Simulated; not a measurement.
# Dy2Ru2As2O2, PBE: a self-consistent calculation at fixed positions

Program: an electronic-structure code (development build), plane waves with its own PAW datasets. The cell is disordered. It was generated, and needn't be a real material.

## Input

Lengths are in Å, energies in eV and positions fractional. Keys for the starting density, mixing and convergence are left out.

```yaml
crystal:
  lattice:
    - [5.267544, 0.009795, 0.680183]
    - [0.611422, 5.170941, -0.13501]
    - [0.206764, -0.575674, 5.025884]
  atoms:
    - { symbol: Dy, position: [0.599683, 0.848436, 0.688839] }
    - { symbol: Dy, position: [0.991577, 0.386186, 0.281465] }
    - { symbol: Ru, position: [0.496713, 0.558515, 0.141012] }
    - { symbol: Ru, position: [0.129398, 0.897217, 0.470084] }
    - { symbol: As, position: [0.065633, 0.839122, 0.970878] }
    - { symbol: As, position: [0.238228, 0.295033, 0.740836] }
    - { symbol: O, position: [0.572355, 0.232048, 0.4114] }
    - { symbol: O, position: [0.624218, 0.322226, 0.738802] }
kpoints:
  mp_grid: { grid: [4, 4, 4], shift: [0.0, 0.5, 0.0] }
magnetization:
  spin_polarized: false
scf:
  occupations: { method: fermi_dirac }
  lower_state_search: "off"
hamiltonian:
  pseudopotentials: { kind: paw }
  xc: pbe
basis:
  ecutwfc: 420
```

## Result

- Free energy: -43804.7734 eV per cell, -5475.5967 eV per atom (its zero depends on the PAW datasets)
- Energy extrapolated to zero smearing: -43804.0342 eV per cell
- Valence electrons: 114
- k-points at the start of the run: 32
- Spin: not polarised

Electrons near each atom are the smooth valence density's integral over a sphere (radii in Å: Dy 1.40, Ru 1.40, As 1.40, O 0.95). The spheres may overlap, only waves up to 11 Å⁻¹ are summed, and the values aren't ionic charges.

| Atom | Electrons |
|---|---|
| Dy 1 | 18.02 |
| Dy 2 | 18.08 |
| Ru 3 | 15.00 |
| Ru 4 | 15.25 |
| As 5 | 14.13 |
| As 6 | 14.23 |
| O 7 | 5.50 |
| O 8 | 5.57 |

Long-wave Fourier components of the smooth valence density, as its integral over the cell times exp(-iG·r), in electrons:

| h k l | d, Å | Re | Im |
|---|---|---|---|
| 1 0 0 | 5.184 | 3.05 | -11.2 |
| 0 1 0 | 5.111 | -3.13 | 3.87 |
| 0 0 1 | 4.930 | -7.14 | 3.82 |
| 1 0 1 | 3.958 | 1.63 | -17.7 |
| 1 1 0 | 3.926 | 2.49 | -5.77 |
| 0 1 -1 | 3.863 | -6.19 | -13.1 |
| 1 -1 0 | 3.408 | 7.95 | 0.38 |
| 0 1 1 | 3.300 | -14.6 | 26.4 |
| 1 0 -1 | 3.281 | 0.08 | 13.7 |
| 1 -1 1 | 3.157 | 7.34 | 11.5 |
| 1 1 1 | 3.102 | -0.23 | -11.6 |
| 1 1 -1 | 3.041 | 20.0 | 20.7 |
| 2 0 0 | 2.592 | 22.1 | -32.5 |
| 0 2 0 | 2.555 | -11.4 | 38.9 |

This state isn't known to be the ground state.
